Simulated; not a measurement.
# Rh4O8Co2, PBEsol: a self-consistent calculation at fixed positions

Program: an electronic-structure code (development build), plane waves with its own PAW datasets. The cell is a slab in vacuum. It was generated, and needn't be a real material.

## Input

Lengths are in Å, energies in eV and positions fractional. Keys for the starting density, mixing and convergence are left out.

```yaml
crystal:
  lattice:
    - [5.857289, 0.0, 0.0]
    - [2.921449, 5.069674, 0.0]
    - [0.0, 0.0, 21.23214482]
  atoms:
    - { symbol: Rh, position: [0.849952, 0.862557, 0.54147378] }
    - { symbol: Rh, position: [0.867454, 0.354576, 0.54177919] }
    - { symbol: Rh, position: [0.357352, 0.844449, 0.54868872] }
    - { symbol: Rh, position: [0.687757, 0.686579, 0.43202052] }
    - { symbol: O, position: [0.524689, 0.532056, 0.48676708] }
    - { symbol: O, position: [0.215692, 0.680836, 0.59630007] }
    - { symbol: O, position: [0.012028, 0.521008, 0.49406176] }
    - { symbol: O, position: [0.03221, 0.002066, 0.48592653] }
    - { symbol: O, position: [0.53231, 0.008196, 0.48642992] }
    - { symbol: O, position: [0.190719, 0.166436, 0.59915551] }
    - { symbol: O, position: [0.708582, 0.656225, 0.59295814] }
    - { symbol: O, position: [0.701783, 0.195514, 0.59966362] }
    - { symbol: Co, position: [0.023411, 0.015989, 0.40033638] }
    - { symbol: Co, position: [0.357683, 0.328136, 0.46298573] }
kpoints:
  mp_grid: { grid: [4, 4, 1], shift: [0.0, 0.0, 0.0] }
magnetization:
  spin_polarized: false
scf:
  occupations: { method: fermi_dirac }
  lower_state_search: "off"
hamiltonian:
  pseudopotentials: { kind: paw }
  xc: pbesol
efield:
  axis: 3
  dipole_correction: true
basis:
  ecutwfc: 420
```

## Result

- Free energy: -40005.2668 eV per cell, -2857.5191 eV per atom (its zero depends on the PAW datasets)
- Energy extrapolated to zero smearing: -40004.8990 eV per cell
- Valence electrons: 150
- k-points at the start of the run: 10
- Spin: not polarised

Electrons near each atom are the smooth valence density's integral over a sphere (radii in Å: Rh 1.40, O 0.95, Co 1.39). The spheres may overlap, only waves up to 11 Å⁻¹ are summed, and the values aren't ionic charges.

| Atom | Electrons |
|---|---|
| Rh 1 | 16.61 |
| Rh 2 | 16.98 |
| Rh 3 | 16.86 |
| Rh 4 | 16.23 |
| O 5 | 5.66 |
| O 6 | 5.47 |
| O 7 | 5.74 |
| O 8 | 5.67 |
| O 9 | 5.77 |
| O 10 | 5.45 |
| O 11 | 5.61 |
| O 12 | 5.39 |
| Co 13 | 16.30 |
| Co 14 | 17.30 |

Long-wave Fourier components of the smooth valence density, as its integral over the cell times exp(-iG·r), in electrons:

| h k l | d, Å | Re | Im |
|---|---|---|---|
| 0 0 1 | 21.232 | -137 | 5.05 |
| 0 0 2 | 10.616 | 103 | -8.85 |
| 0 0 3 | 7.077 | -59.0 | 10.6 |
| 0 0 4 | 5.308 | 18.1 | -10.2 |
| 1 0 0 | 5.075 | 9.08 | 10.5 |
| 0 1 0 | 5.070 | 10.1 | 10.5 |
| 1 1 0 | 5.069 | 3.54 | -15.7 |
| 1 0 1 | 4.936 | -7.55 | -11.7 |
| 1 0 -1 | 4.936 | -6.01 | -7.72 |
| 0 1 1 | 4.931 | -8.87 | -12.4 |
| 0 1 -1 | 4.931 | -6.32 | -6.66 |
| 1 1 1 | 4.930 | 0.38 | 12.3 |
| 1 1 -1 | 4.930 | -3.09 | 14.6 |
| 1 0 2 | 4.579 | 2.87 | 8.96 |

This state isn't known to be the ground state.
